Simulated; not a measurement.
# Zn2SrSb2, HSE06: a self-consistent calculation at fixed positions

Program: an electronic-structure code (development build), plane waves with its own PAW datasets. The cell is strained, with displaced atoms. It was generated, and needn't be a real material.

## Input

Lengths are in Å, energies in eV and positions fractional. Keys for the starting density, mixing and convergence are left out.

```yaml
crystal:
  lattice:
    - [2.209494, 3.835865, 0.150553]
    - [-2.249163, 3.858768, 0.149432]
    - [0.001922, 0.296974, 7.840221]
  atoms:
    - { symbol: Zn, position: [0.349634, 0.342406, 0.648978] }
    - { symbol: Zn, position: [0.698213, 0.683218, 0.370443] }
    - { symbol: Sr, position: [0.992772, 0.954639, 0.991303] }
    - { symbol: Sb, position: [0.346371, 0.324157, 0.267153] }
    - { symbol: Sb, position: [0.688201, 0.654485, 0.726757] }
kpoints:
  mp_grid: { grid: [3, 3, 1], shift: [0, 0, 0] }
magnetization:
  spin_polarized: false
scf:
  occupations: { method: fermi_dirac }
hamiltonian:
  pseudopotentials: { kind: paw }
  xc: hse06
basis:
  ecutwfc: 420
```

## Result

The hybrid ran on the mesh above. Its free energy and density were then corrected to a 5×5×3 mesh, by adding the change that a PBE run showed between the two meshes.

- Free energy: -23164.9001 eV per cell, -4632.9800 eV per atom (its zero depends on the PAW datasets)
- Valence electrons: 64
- k-points at the start of the run: 5
- Spin: not polarised

Electrons near each atom are the smooth valence density's integral over a sphere (radii in Å: Zn 1.40, Sr 1.40, Sb 1.40). The spheres may overlap, only waves up to 11 Å⁻¹ are summed, and the values aren't ionic charges.

| Atom | Electrons |
|---|---|
| Zn 1 | 11.18 |
| Zn 2 | 11.18 |
| Sr 3 | 8.03 |
| Sb 4 | 13.29 |
| Sb 5 | 13.34 |

Long-wave Fourier components of the smooth valence density, as its integral over the cell times exp(-iG·r), in electrons:

| h k l | d, Å | Re | Im |
|---|---|---|---|
| 0 0 1 | 7.823 | -9.28 | 1.22 |
| 0 0 2 | 3.911 | -18.4 | 0.30 |
| 0 1 0 | 3.873 | -14.3 | 1.66 |
| 1 1 0 | 3.839 | -15.7 | 4.79 |
| 1 0 0 | 3.838 | -12.8 | 2.67 |
| 1 1 1 | 3.556 | 18.8 | 3.12 |
| 0 1 1 | 3.524 | 6.87 | -2.08 |
| 1 0 1 | 3.501 | 6.40 | -1.71 |
| 0 1 -1 | 3.420 | 16.6 | 2.20 |
| 1 0 -1 | 3.393 | 16.4 | -1.76 |
| 1 1 -1 | 3.346 | 7.19 | -0.62 |
| 1 1 2 | 2.851 | 22.9 | -3.37 |
| 0 1 2 | 2.805 | 3.37 | 5.44 |
| 1 0 2 | 2.795 | 3.18 | 3.32 |

This state isn't known to be the ground state.
